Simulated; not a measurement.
# CrP, r2SCAN with spin-orbit coupling: a self-consistent calculation at fixed positions

Program: an electronic-structure code (development build), plane waves with its own PAW datasets. The cell is a known structure type with other elements put in, at an estimated volume. It was generated, and needn't be a real material.

## Input

Lengths are in Å, energies in eV and positions fractional. Keys for the starting density, mixing and convergence are left out.

```yaml
crystal:
  lattice:
    - [3.093065, 0.0, 0.0]
    - [-1.546533, 2.678673, 0.0]
    - [0.0, 0.0, 3.062355]
  atoms:
    - { symbol: Cr, position: [0.0, 0.0, 0.0], spin: 3, spin_axis: [0.0, 0.0, 1.0] }
    - { symbol: P, position: [0.3333, 0.6667, 0.5] }
kpoints:
  mp_grid: { grid: [7, 7, 6], shift: [0.0, 0.0, 0.0] }
magnetization:
  noncollinear: true
  spin_orbit: true
scf:
  occupations: { method: fermi_dirac }
hamiltonian:
  pseudopotentials: { kind: paw_fr }
  xc: r2scan
basis:
  ecutwfc: 500
```

## Result

- Free energy: -4141.3940 eV per cell, -2070.6970 eV per atom (its zero depends on the PAW datasets)
- Energy extrapolated to zero smearing: -4141.3765 eV per cell
- Valence electrons: 19
- k-points at the start of the run: 112
- Spin: spinor wavefunctions, with every site's spin moment under 0.01 μB

Electrons near each atom are the smooth valence density's integral over a sphere (radii in Å: Cr 1.40, P 1.39). The spheres may overlap, only waves up to 11 Å⁻¹ are summed, and the values aren't ionic charges.

| Atom | Electrons |
|---|---|
| Cr 1 | 13.94 |
| P 2 | 5.10 |

Long-wave Fourier components of the smooth valence density, as the integral over the cell of the density times exp(-iG·r), in electrons:

| h k l | d, Å | Re | Im |
|---|---|---|---|
| 0 0 1 | 3.062 | 7.70 | 0.00 |
| 1 -1 0 | 2.679 | 7.98 | 1.14 |
| 0 1 0 | 2.679 | 7.98 | 1.14 |
| 1 0 0 | 2.679 | 7.98 | -1.14 |
| 1 -1 1 | 2.016 | 6.78 | -0.30 |
| 1 -1 -1 | 2.016 | 6.78 | -0.30 |
| 0 1 1 | 2.016 | 6.78 | -0.30 |
| 0 1 -1 | 2.016 | 6.78 | -0.30 |
| 1 0 1 | 2.016 | 6.78 | 0.30 |
| 1 0 -1 | 2.016 | 6.78 | 0.30 |
| 1 -2 0 | 1.546 | 4.50 | 0.00 |
| 2 -1 0 | 1.546 | 4.50 | 0.00 |
| 1 1 0 | 1.546 | 4.50 | 0.00 |
| 0 0 2 | 1.531 | 4.33 | 0.00 |

This state isn't known to be the ground state.
